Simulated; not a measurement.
# Eu2As2Mn2F2, PBE +U: a self-consistent calculation at fixed positions

Program: an electronic-structure code (development build), plane waves with its own PAW datasets. The cell is strained, with displaced atoms. It was generated, and needn't be a real material.

## Input

Lengths are in Å, energies in eV and positions fractional. Keys for the starting density, mixing and convergence are left out.

```yaml
crystal:
  lattice:
    - [4.018063, 0.019348, -0.024329]
    - [0.019348, 3.978476, 0.042183]
    - [-0.053612, 0.092953, 8.861302]
  atoms:
    - { symbol: Eu, position: [0.416222, 0.950977, 0.350724] }
    - { symbol: Eu, position: [0.97505, 0.48203, 0.656929] }
    - { symbol: As, position: [0.959567, 0.46696, 0.173409] }
    - { symbol: As, position: [0.545735, 0.041331, 0.856596] }
    - { symbol: Mn, position: [0.080154, 0.92977, 0.021585] }
    - { symbol: Mn, position: [0.553448, 0.486873, 0.00682] }
    - { symbol: F, position: [0.474787, 0.510961, 0.494549] }
    - { symbol: F, position: [0.905424, 0.039252, 0.519728] }
kpoints:
  mp_grid: { grid: [5, 5, 2], shift: [0.0, 0.0, 0.5] }
magnetization:
  spin_polarized: true
scf:
  occupations: { method: cold, width: 0.0262 }
hamiltonian:
  pseudopotentials: { kind: paw }
  xc: pbe
  hubbard:
    projectors: all-electron-ortho-atomic
    sites:
      - { species: Eu, l: f, u_eff: 6.87 }
      - { species: Mn, l: d, u_eff: 4.53 }
basis:
  ecutwfc: 420
```

## Result

- Free energy: -36662.2062 eV per cell, -4582.7758 eV per atom (its zero depends on the PAW datasets)
- Energy extrapolated to zero smearing: -36662.2062 eV per cell
- Valence electrons: 108
- k-points at the start of the run: 25
- Spin: collinear
- Total spin moment of the cell: about 14.0 μB

Electrons near each atom are the smooth valence density's integral over a sphere (radii in Å: Eu 1.40, As 1.40, Mn 1.40, F 0.96). The spheres may overlap, only waves up to 11 Å⁻¹ are summed, and the values aren't ionic charges. The spin moments are the program's own, from other spheres that don't overlap.

| Atom | Electrons | Spin moment, μB |
|---|---|---|
| Eu 1 | 14.98 | 6.55 |
| Eu 2 | 14.96 | 6.58 |
| As 3 | 14.59 | -0.01 |
| As 4 | 14.51 | -0.01 |
| Mn 5 | 14.46 | -3.91 |
| Mn 6 | 14.71 | 3.71 |
| F 7 | 6.77 | -0.01 |
| F 8 | 6.76 | -0.01 |

Long-wave Fourier components of the smooth valence density, as its integral over the cell times exp(-iG·r), in electrons:

| h k l | d, Å | Re | Im |
|---|---|---|---|
| 0 0 1 | 8.859 | 12.3 | -2.96 |
| 0 0 2 | 4.430 | 17.8 | -3.16 |
| 1 0 0 | 4.018 | -0.21 | 2.85 |
| 0 1 0 | 3.978 | -1.92 | -0.19 |
| 1 0 -1 | 3.676 | 5.23 | 2.74 |
| 0 1 1 | 3.658 | 5.45 | 1.07 |
| 1 0 1 | 3.642 | -9.11 | 0.53 |
| 0 1 -1 | 3.600 | -4.31 | 0.35 |
| 1 0 -2 | 2.994 | -11.9 | 37.2 |
| 0 1 2 | 2.991 | 0.60 | 36.0 |
| 1 0 2 | 2.958 | -1.42 | -37.8 |
| 0 0 3 | 2.953 | 8.81 | 0.22 |
| 0 1 -2 | 2.929 | 4.97 | -28.0 |
| 1 1 0 | 2.841 | -2.43 | -9.54 |

This state isn't known to be the ground state.
